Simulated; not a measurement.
# Nb6Rh2, PBE: a self-consistent calculation at fixed positions

Program: an electronic-structure code (development build), plane waves with its own PAW datasets. The cell matches entry 1538197 of the Crystallography Open Database, at 1.018 times its volume per atom.

## Input

Lengths are in Å, energies in eV and positions fractional. Keys for the starting density, mixing and convergence are left out.

```yaml
crystal:
  lattice:
    - [5.14506366, 0.0, 0.0]
    - [0.0, 5.14506366, 0.0]
    - [0.0, 0.0, 5.14506366]
  atoms:
    - { symbol: Nb, position: [0.25, 0.0, 0.5], spin: 1, spin_axis: [0.0, 0.0, 1.0] }
    - { symbol: Nb, position: [0.5, 0.75, 0.0], spin: -1, spin_axis: [0.0, 0.0, 1.0] }
    - { symbol: Nb, position: [0.75, 0.0, 0.5], spin: 1, spin_axis: [0.0, 0.0, 1.0] }
    - { symbol: Nb, position: [0.5, 0.25, 0.0], spin: -1, spin_axis: [0.0, 0.0, 1.0] }
    - { symbol: Nb, position: [0.0, 0.5, 0.75], spin: 1, spin_axis: [0.0, 0.0, 1.0] }
    - { symbol: Nb, position: [0.0, 0.5, 0.25], spin: -1, spin_axis: [0.0, 0.0, 1.0] }
    - { symbol: Rh, position: [0.0, 0.0, 0.0], spin: 1, spin_axis: [0.0, 0.0, 1.0] }
    - { symbol: Rh, position: [0.5, 0.5, 0.5], spin: -1, spin_axis: [0.0, 0.0, 1.0] }
kpoints:
  mp_grid: { grid: [4, 4, 4], shift: [0.0, 0.0, 0.0] }
magnetization:
  noncollinear: true
  spin_orbit: false
scf:
  occupations: { method: gaussian, width: 0.0185 }
hamiltonian:
  pseudopotentials: { kind: paw }
  xc: pbe
basis:
  ecutwfc: 420
```

## Result

- Free energy: -40121.8187 eV per cell, -5015.2273 eV per atom (its zero depends on the PAW datasets)
- Energy extrapolated to zero smearing: -40121.8185 eV per cell
- Valence electrons: 112
- k-points at the start of the run: 64 (the crystal's symmetry wasn't imposed)
- Spin: spinor wavefunctions
- Total spin moment of the cell: about (0.0, 0.0, -0.7) μB

Electrons near each atom are the smooth valence density's integral over a sphere (radii in Å: Nb 1.40, Rh 1.40). The spheres may overlap, only waves up to 11 Å⁻¹ are summed, and the values aren't ionic charges. The spin moments are the program's own, under a smooth weight round each atom that overlaps its neighbours', so an atom can show some of a neighbour's spin and they needn't add up to the total.

| Atom | Electrons | Spin moment (x, y, z), μB |
|---|---|---|
| Nb 1 | 11.50 | 0.00, 0.00, -0.06 |
| Nb 2 | 11.50 | 0.00, 0.00, -0.06 |
| Nb 3 | 11.50 | 0.00, 0.00, -0.06 |
| Nb 4 | 11.50 | 0.00, 0.00, -0.06 |
| Nb 5 | 11.50 | 0.00, 0.00, -0.06 |
| Nb 6 | 11.50 | 0.00, 0.00, -0.06 |
| Rh 7 | 16.39 | 0.00, 0.00, -0.05 |
| Rh 8 | 16.39 | 0.00, 0.00, -0.05 |

Long-wave Fourier components of the smooth valence density, as its integral over the cell times exp(-iG·r), in electrons:

| h k l | d, Å | Re | Im |
|---|---|---|---|
| 0 1 1 | 3.638 | 8.17 | 0.00 |
| 0 1 -1 | 3.638 | 8.17 | 0.00 |
| 1 0 1 | 3.638 | 8.17 | 0.00 |
| 1 0 -1 | 3.638 | 8.17 | 0.00 |
| 1 1 0 | 3.638 | 8.17 | 0.00 |
| 1 -1 0 | 3.638 | 8.17 | 0.00 |
| 0 0 2 | 2.572 | 29.8 | 0.00 |
| 0 2 0 | 2.572 | 29.8 | 0.00 |
| 2 0 0 | 2.572 | 29.8 | 0.00 |
| 0 1 2 | 2.301 | 18.8 | 0.00 |
| 0 1 -2 | 2.301 | 18.8 | 0.00 |
| 0 2 1 | 2.301 | -18.8 | 0.00 |
| 0 2 -1 | 2.301 | -18.8 | 0.00 |
| 1 0 2 | 2.301 | -18.8 | 0.00 |

This state isn't known to be the ground state.
